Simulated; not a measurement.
# GeP, PBE: a self-consistent calculation at fixed positions

Program: an electronic-structure code (development build), plane waves with its own PAW datasets. The cell is a known structure type with other elements put in, then strained and with its atoms displaced. It was generated, and needn't be a real material.

## Input

Lengths are in Å, energies in eV and positions fractional. Keys for the starting density, mixing and convergence are left out.

```yaml
crystal:
  lattice:
    - [0.058777, 3.503142, -0.012436]
    - [3.605262, 0.058777, -0.073743]
    - [1.889411, 1.790638, -2.969027]
  atoms:
    - { symbol: Ge, position: [0.05205, 0.001774, 0.948853] }
    - { symbol: P, position: [0.431189, 0.443621, 0.122513] }
kpoints:
  mp_grid: { grid: [6, 6, 6], shift: [0.0, 0.5, 0.0] }
magnetization:
  spin_polarized: false
scf:
  occupations: { method: fermi_dirac }
  lower_state_search: "off"
hamiltonian:
  pseudopotentials: { kind: paw }
  xc: pbe
basis:
  ecutwfc: 420
```

## Result

- Free energy: -5050.4952 eV per cell, -2525.2476 eV per atom (its zero depends on the PAW datasets)
- Energy extrapolated to zero smearing: -5050.4863 eV per cell
- Valence electrons: 19
- k-points at the start of the run: 108
- Spin: not polarised

Electrons near each atom are the smooth valence density's integral over a sphere (radii in Å: Ge 1.40, P 1.39). The spheres may overlap, only waves up to 11 Å⁻¹ are summed, and the values aren't ionic charges.

| Atom | Electrons |
|---|---|
| Ge 1 | 12.94 |
| P 2 | 4.58 |

Long-wave Fourier components of the smooth valence density, as its integral over the cell times exp(-iG·r), in electrons:

| h k l | d, Å | Re | Im |
|---|---|---|---|
| 0 1 1 | 3.123 | 7.62 | 3.78 |
| 0 1 0 | 3.014 | 7.97 | -0.72 |
| 1 0 1 | 3.012 | 7.96 | 0.54 |
| 1 0 0 | 2.997 | 7.52 | -3.82 |
| 0 0 1 | 2.924 | 10.2 | 1.81 |
| 1 1 1 | 2.553 | 9.85 | -0.13 |
| 1 -1 0 | 2.470 | 9.12 | -2.56 |
| 1 1 2 | 1.955 | 7.00 | 1.98 |
| 1 -1 -1 | 1.909 | 5.73 | -4.04 |
| 1 1 0 | 1.893 | 6.68 | -2.20 |
| 1 -1 1 | 1.866 | 6.95 | -0.04 |
| 0 2 1 | 1.801 | 6.40 | 1.96 |
| 2 0 1 | 1.751 | 6.11 | -2.13 |
| 0 1 2 | 1.744 | 5.24 | 3.79 |

This state isn't known to be the ground state.
